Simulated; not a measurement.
# O9Pd3Sr6, PBE: a self-consistent calculation at fixed positions

Program: an electronic-structure code (development build), plane waves with its own PAW datasets. The cell is a slab in vacuum. It was generated, and needn't be a real material.

## Input

Lengths are in Å, energies in eV and positions fractional. Keys for the starting density, mixing and convergence are left out.

```yaml
crystal:
  lattice:
    - [3.616433, 0.0, 0.0]
    - [1.421066, -6.814926, 0.0]
    - [0.0, 0.0, 18.687286]
  atoms:
    - { symbol: O, position: [0.953139, 0.108488, 0.117041] }
    - { symbol: O, position: [0.856759, 0.282221, 0.314256] }
    - { symbol: O, position: [0.761376, 0.457702, 0.518023] }
    - { symbol: Pd, position: [0.007185, 0.008854, 0.015457] }
    - { symbol: Pd, position: [0.908652, 0.199654, 0.217421] }
    - { symbol: Pd, position: [0.804023, 0.371003, 0.416482] }
    - { symbol: O, position: [0.136681, 0.712696, 0.048636] }
    - { symbol: O, position: [0.063004, 0.894712, 0.24874] }
    - { symbol: O, position: [0.947756, 0.076681, 0.450677] }
    - { symbol: O, position: [0.764361, 0.482798, 0.181352] }
    - { symbol: O, position: [0.666008, 0.655776, 0.384786] }
    - { symbol: O, position: [0.567435, 0.834345, 0.586445] }
    - { symbol: Sr, position: [0.318055, 0.362994, 0.087281] }
    - { symbol: Sr, position: [0.222439, 0.553525, 0.285851] }
    - { symbol: Sr, position: [0.134726, 0.719589, 0.484435] }
    - { symbol: Sr, position: [0.576749, 0.839993, 0.146635] }
    - { symbol: Sr, position: [0.49122, 0.022726, 0.346589] }
    - { symbol: Sr, position: [0.394499, 0.195351, 0.54926] }
kpoints:
  mp_grid: { grid: [5, 3, 1], shift: [0.0, 0.0, 0.0] }
magnetization:
  spin_polarized: false
scf:
  occupations: { method: fermi_dirac }
  lower_state_search: "off"
hamiltonian:
  pseudopotentials: { kind: paw }
  xc: pbe
basis:
  ecutwfc: 420
```

## Result

- Free energy: -47299.2355 eV per cell, -2627.7353 eV per atom (its zero depends on the PAW datasets)
- Energy extrapolated to zero smearing: -47299.0374 eV per cell
- Valence electrons: 168
- k-points at the start of the run: 8
- Spin: not polarised

Electrons near each atom are the smooth valence density's integral over a sphere (radii in Å: O 0.95, Pd 1.40, Sr 1.40). The spheres may overlap, only waves up to 11 Å⁻¹ are summed, and the values aren't ionic charges.

| Atom | Electrons |
|---|---|
| O 1 | 5.70 |
| O 2 | 5.76 |
| O 3 | 5.59 |
| Pd 4 | 17.18 |
| Pd 5 | 17.75 |
| Pd 6 | 17.64 |
| O 7 | 5.50 |
| O 8 | 5.60 |
| O 9 | 5.59 |
| O 10 | 5.61 |
| O 11 | 5.62 |
| O 12 | 5.38 |
| Sr 13 | 8.09 |
| Sr 14 | 8.12 |
| Sr 15 | 8.08 |
| Sr 16 | 8.09 |
| Sr 17 | 8.10 |
| Sr 18 | 8.04 |

Long-wave Fourier components of the smooth valence density, as its integral over the cell times exp(-iG·r), in electrons:

| h k l | d, Å | Re | Im |
|---|---|---|---|
| 0 0 1 | 18.687 | -17.5 | -81.0 |
| 0 0 2 | 9.344 | 21.9 | -9.93 |
| 0 1 0 | 6.815 | 10.9 | -20.2 |
| 0 1 1 | 6.402 | 4.45 | 6.04 |
| 0 1 -1 | 6.402 | 38.8 | 4.42 |
| 0 0 3 | 6.229 | -7.00 | -11.7 |
| 0 1 2 | 5.506 | 9.18 | -6.78 |
| 0 1 -2 | 5.506 | 2.22 | 20.0 |
| 0 0 4 | 4.672 | 13.4 | -4.37 |
| 0 1 3 | 4.598 | 12.2 | 14.8 |
| 0 1 -3 | 4.598 | 12.1 | -0.90 |
| 0 1 4 | 3.853 | 18.9 | -8.25 |
| 0 1 -4 | 3.853 | 1.91 | 5.90 |
| 0 0 5 | 3.737 | 18.1 | -10.4 |

This state isn't known to be the ground state.
